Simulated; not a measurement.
# Re2Sn2Si2, a composed functional: a self-consistent calculation at fixed positions

Program: an electronic-structure code (development build), plane waves with its own PAW datasets. The cell is a known structure type with other elements put in, then strained and with its atoms displaced. It was generated, and needn't be a real material.

## Input

Lengths are in Å, energies in eV and positions fractional. Keys for the starting density, mixing and convergence are left out.

```yaml
crystal:
  lattice:
    - [3.289552, 0.017198, -0.013292]
    - [0.017198, 3.299265, -0.01113]
    - [-0.033515, -0.028063, 8.309338]
  atoms:
    - { symbol: Re, position: [0.76183, 0.787252, 0.735034] }
    - { symbol: Re, position: [0.241153, 0.271166, 0.299502] }
    - { symbol: Sn, position: [0.268816, 0.233473, 0.952167] }
    - { symbol: Sn, position: [0.756317, 0.729441, 0.073187] }
    - { symbol: Si, position: [0.761076, 0.740805, 0.424464] }
    - { symbol: Si, position: [0.246139, 0.179592, 0.568625] }
kpoints:
  mp_grid: { grid: [6, 6, 2], shift: [0.0, 0.5, 0.0] }
magnetization:
  spin_polarized: false
scf:
  occupations: { method: fermi_dirac }
  lower_state_search: "off"
hamiltonian:
  pseudopotentials: { kind: paw }
  xc: { exchange: { rpw86: 0.88, b88: 0.12 }, correlation: lda }
basis:
  ecutwfc: 420
```

## Result

- Free energy: -35617.3323 eV per cell, -5936.2220 eV per atom (its zero depends on the PAW datasets)
- Energy extrapolated to zero smearing: -35617.2842 eV per cell
- Valence electrons: 66
- k-points at the start of the run: 36
- Spin: not polarised

Electrons near each atom are the smooth valence density's integral over a sphere (radii in Å: Re 1.40, Sn 1.40, Si 1.40). The spheres may overlap, only waves up to 11 Å⁻¹ are summed, and the values aren't ionic charges.

| Atom | Electrons |
|---|---|
| Re 1 | 13.76 |
| Re 2 | 14.03 |
| Sn 3 | 13.01 |
| Sn 4 | 13.02 |
| Si 5 | 4.00 |
| Si 6 | 4.03 |

Long-wave Fourier components of the smooth valence density, as its integral over the cell times exp(-iG·r), in electrons:

| h k l | d, Å | Re | Im |
|---|---|---|---|
| 0 0 1 | 8.309 | 12.1 | -1.41 |
| 0 0 2 | 4.154 | -2.18 | 2.07 |
| 0 1 0 | 3.299 | 1.25 | -0.10 |
| 1 0 0 | 3.289 | 0.64 | 0.01 |
| 0 1 -1 | 3.073 | 8.75 | -2.86 |
| 1 0 -1 | 3.067 | 8.36 | 1.70 |
| 0 1 1 | 3.059 | -9.50 | 5.30 |
| 1 0 1 | 3.050 | -10.2 | 1.10 |
| 0 0 3 | 2.770 | 14.2 | -4.40 |
| 0 1 -2 | 2.592 | -14.7 | -2.61 |
| 1 0 -2 | 2.589 | -15.4 | -2.22 |
| 0 1 2 | 2.575 | 13.3 | -2.60 |
| 1 0 2 | 2.569 | 12.6 | -3.26 |
| 1 1 0 | 2.342 | -25.2 | 1.63 |

This state isn't known to be the ground state.
